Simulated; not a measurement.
# GaMn3C, r2SCAN: a self-consistent calculation at fixed positions

Program: an electronic-structure code (development build), plane waves with its own PAW datasets. The cell is a slab in vacuum. It was generated, and needn't be a real material.

## Input

Lengths are in Å, energies in eV and positions fractional. Keys for the starting density, mixing and convergence are left out.

```yaml
crystal:
  lattice:
    - [3.854295, 0.0, 0.0]
    - [-0.015375, -3.823353, 0.0]
    - [0.0, 0.0, 19.0137248]
  atoms:
    - { symbol: Ga, position: [0.021857, 0.991142, 0.55295451] }
    - { symbol: Mn, position: [0.474478, 0.001589, 0.44975028] }
    - { symbol: Mn, position: [0.005686, 0.520025, 0.44896199] }
    - { symbol: Mn, position: [0.501059, 0.516165, 0.54635028] }
    - { symbol: C, position: [0.486938, 0.496685, 0.44704549] }
kpoints:
  mp_grid: { grid: [5, 5, 1], shift: [0.5, 0.5, 0.0] }
magnetization:
  spin_polarized: false
scf:
  occupations: { method: gaussian, width: 0.0229 }
  lower_state_search: "off"
hamiltonian:
  pseudopotentials: { kind: paw }
  xc: r2scan
efield:
  axis: 3
  dipole_correction: true
  amplitude: -0.114
basis:
  ecutwfc: 500
```

## Result

- Free energy: -15747.6451 eV per cell, -3149.5290 eV per atom (its zero depends on the PAW datasets)
- Energy extrapolated to zero smearing: -15747.6429 eV per cell
- Valence electrons: 62
- k-points at the start of the run: 13
- Spin: not polarised

Electrons near each atom are the smooth valence density's integral over a sphere (radii in Å: Ga 1.40, Mn 1.40, C 1.06). The spheres may overlap, only waves up to 11 Å⁻¹ are summed, and the values aren't ionic charges.

| Atom | Electrons |
|---|---|
| Ga 1 | 12.00 |
| Mn 2 | 14.97 |
| Mn 3 | 14.92 |
| Mn 4 | 14.63 |
| C 5 | 4.21 |

Long-wave Fourier components of the smooth valence density, as its integral over the cell times exp(-iG·r), in electrons:

| h k l | d, Å | Re | Im |
|---|---|---|---|
| 0 0 1 | 19.014 | -58.3 | -2.11 |
| 0 0 2 | 9.507 | 47.9 | 3.85 |
| 0 0 3 | 6.338 | -32.9 | -4.93 |
| 0 0 4 | 4.753 | 16.1 | 5.18 |
| 1 0 0 | 3.854 | -4.37 | -3.92 |
| 0 1 0 | 3.823 | -4.25 | 3.09 |
| 0 0 5 | 3.803 | 0.03 | -4.63 |
| 1 0 1 | 3.777 | 3.90 | 4.49 |
| 1 0 -1 | 3.777 | 4.62 | 2.88 |
| 0 1 1 | 3.748 | 3.99 | -1.94 |
| 0 1 -1 | 3.748 | 4.24 | -3.89 |
| 1 0 2 | 3.572 | -3.28 | -4.39 |
| 1 0 -2 | 3.572 | -4.62 | -1.65 |
| 0 1 2 | 3.547 | -3.50 | 0.77 |

This state isn't known to be the ground state.
